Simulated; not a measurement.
# Cl6Ir2, PBE: a self-consistent calculation at fixed positions

Program: an electronic-structure code (development build), plane waves with its own PAW datasets. The cell is a known structure type with other elements put in, then strained and with its atoms displaced. It was generated, and needn't be a real material.

## Input

Lengths are in Å, energies in eV and positions fractional. Keys for the starting density, mixing and convergence are left out.

```yaml
crystal:
  lattice:
    - [5.93195, -0.009233, 0.044576]
    - [2.974021, -5.193526, 0.039211]
    - [1.871448, 0.015533, -5.584538]
  atoms:
    - { symbol: Cl, position: [0.391806, 0.701158, 0.244797] }
    - { symbol: Cl, position: [0.879232, 0.687553, 0.786386] }
    - { symbol: Cl, position: [0.574476, 0.382327, 0.766507] }
    - { symbol: Cl, position: [0.048849, 0.351632, 0.2359] }
    - { symbol: Ir, position: [0.171136, 0.683441, 0.009423] }
    - { symbol: Ir, position: [0.862271, 0.368409, 0.996116] }
    - { symbol: Cl, position: [0.249919, 0.951159, 0.79967] }
    - { symbol: Cl, position: [0.803054, 0.939283, 0.248143] }
kpoints:
  mp_grid: { grid: [4, 4, 3], shift: [0.5, 0.5, 0.0] }
magnetization:
  spin_polarized: false
scf:
  occupations: { method: fermi_dirac }
  lower_state_search: "off"
hamiltonian:
  pseudopotentials: { kind: paw }
  xc: pbe
basis:
  ecutwfc: 420
```

## Result

- Free energy: -30347.3968 eV per cell, -3793.4246 eV per atom (its zero depends on the PAW datasets)
- Energy extrapolated to zero smearing: -30347.3855 eV per cell
- Valence electrons: 76
- k-points at the start of the run: 24
- Spin: not polarised

Electrons near each atom are the smooth valence density's integral over a sphere (radii in Å: Cl 1.28, Ir 1.40). The spheres may overlap, only waves up to 11 Å⁻¹ are summed, and the values aren't ionic charges.

| Atom | Electrons |
|---|---|
| Cl 1 | 6.29 |
| Cl 2 | 6.41 |
| Cl 3 | 6.32 |
| Cl 4 | 6.64 |
| Ir 5 | 16.70 |
| Ir 6 | 16.36 |
| Cl 7 | 6.58 |
| Cl 8 | 6.42 |

Long-wave Fourier components of the smooth valence density, as its integral over the cell times exp(-iG·r), in electrons:

| h k l | d, Å | Re | Im |
|---|---|---|---|
| 0 0 1 | 5.598 | 32.9 | -0.97 |
| 0 1 0 | 5.189 | -15.8 | 8.35 |
| 1 1 0 | 4.965 | 11.7 | -4.92 |
| 1 0 0 | 4.944 | 17.1 | -0.72 |
| 1 0 1 | 4.347 | 13.4 | -5.79 |
| 1 1 1 | 4.343 | 10.5 | -2.22 |
| 0 1 -1 | 3.818 | -13.4 | 3.99 |
| 0 1 1 | 3.793 | -11.5 | 1.91 |
| 1 1 -1 | 3.298 | 6.29 | -4.25 |
| 1 0 -1 | 3.284 | 13.8 | 0.96 |
| 1 2 0 | 2.955 | -17.8 | 8.76 |
| 1 -1 0 | 2.942 | -18.1 | -1.82 |
| 2 1 1 | 2.907 | 16.0 | -7.42 |
| 2 1 0 | 2.819 | -1.40 | -8.53 |

This state isn't known to be the ground state.
